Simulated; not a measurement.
# CrPt, a composed functional: a self-consistent calculation at fixed positions

Program: an electronic-structure code (development build), plane waves with its own PAW datasets. The cell is a known structure type with other elements put in, at an estimated volume. It was generated, and needn't be a real material.

## Input

Lengths are in Å, energies in eV and positions fractional. Keys for the starting density, mixing and convergence are left out.

```yaml
crystal:
  lattice:
    - [2.724826, 0.0, 0.0]
    - [0.0, 2.724826, 0.0]
    - [0.0, 0.0, 3.267883]
  atoms:
    - { symbol: Cr, position: [0.0, 0.0, 0.0] }
    - { symbol: Pt, position: [0.5, 0.5, 0.5] }
kpoints:
  mp_grid: { grid: [4, 4, 3], shift: [0, 0, 0] }
magnetization:
  spin_polarized: false
scf:
  occupations: { method: fermi_dirac }
hamiltonian:
  pseudopotentials: { kind: paw }
  xc:
    exchange: pbe
    correlation: pbe
    exx: { coeff: 0.276, omega: 0.218 }
basis:
  ecutwfc: 420
```

## Result

The hybrid ran on the mesh above. Its free energy and density were then corrected to a 7×7×6 mesh, by adding the change that a PBE run showed between the two meshes.

- Free energy: -15900.1234 eV per cell, -7950.0617 eV per atom (its zero depends on the PAW datasets)
- Valence electrons: 32
- k-points at the start of the run: 12
- Spin: not polarised

Electrons near each atom are the smooth valence density's integral over a sphere (radii in Å: Cr 1.40, Pt 1.40). The spheres may overlap, only waves up to 11 Å⁻¹ are summed, and the values aren't ionic charges.

| Atom | Electrons |
|---|---|
| Cr 1 | 14.10 |
| Pt 2 | 17.62 |

Long-wave Fourier components of the smooth valence density, as its integral over the cell times exp(-iG·r), in electrons:

| h k l | d, Å | Re | Im |
|---|---|---|---|
| 0 0 1 | 3.268 | -1.73 | 0.00 |
| 0 1 0 | 2.725 | -1.14 | 0.00 |
| 1 0 0 | 2.725 | -1.14 | 0.00 |
| 0 1 1 | 2.093 | 13.7 | 0.00 |
| 0 1 -1 | 2.093 | 13.7 | 0.00 |
| 1 0 1 | 2.093 | 13.7 | 0.00 |
| 1 0 -1 | 2.093 | 13.7 | 0.00 |
| 1 1 0 | 1.927 | 12.1 | 0.00 |
| 1 -1 0 | 1.927 | 12.1 | 0.00 |
| 1 1 1 | 1.660 | 0.86 | 0.00 |
| 1 1 -1 | 1.660 | 0.86 | 0.00 |
| 1 -1 1 | 1.660 | 0.86 | 0.00 |
| 1 -1 -1 | 1.660 | 0.86 | 0.00 |
| 0 0 2 | 1.634 | 9.24 | 0.00 |

This state isn't known to be the ground state.
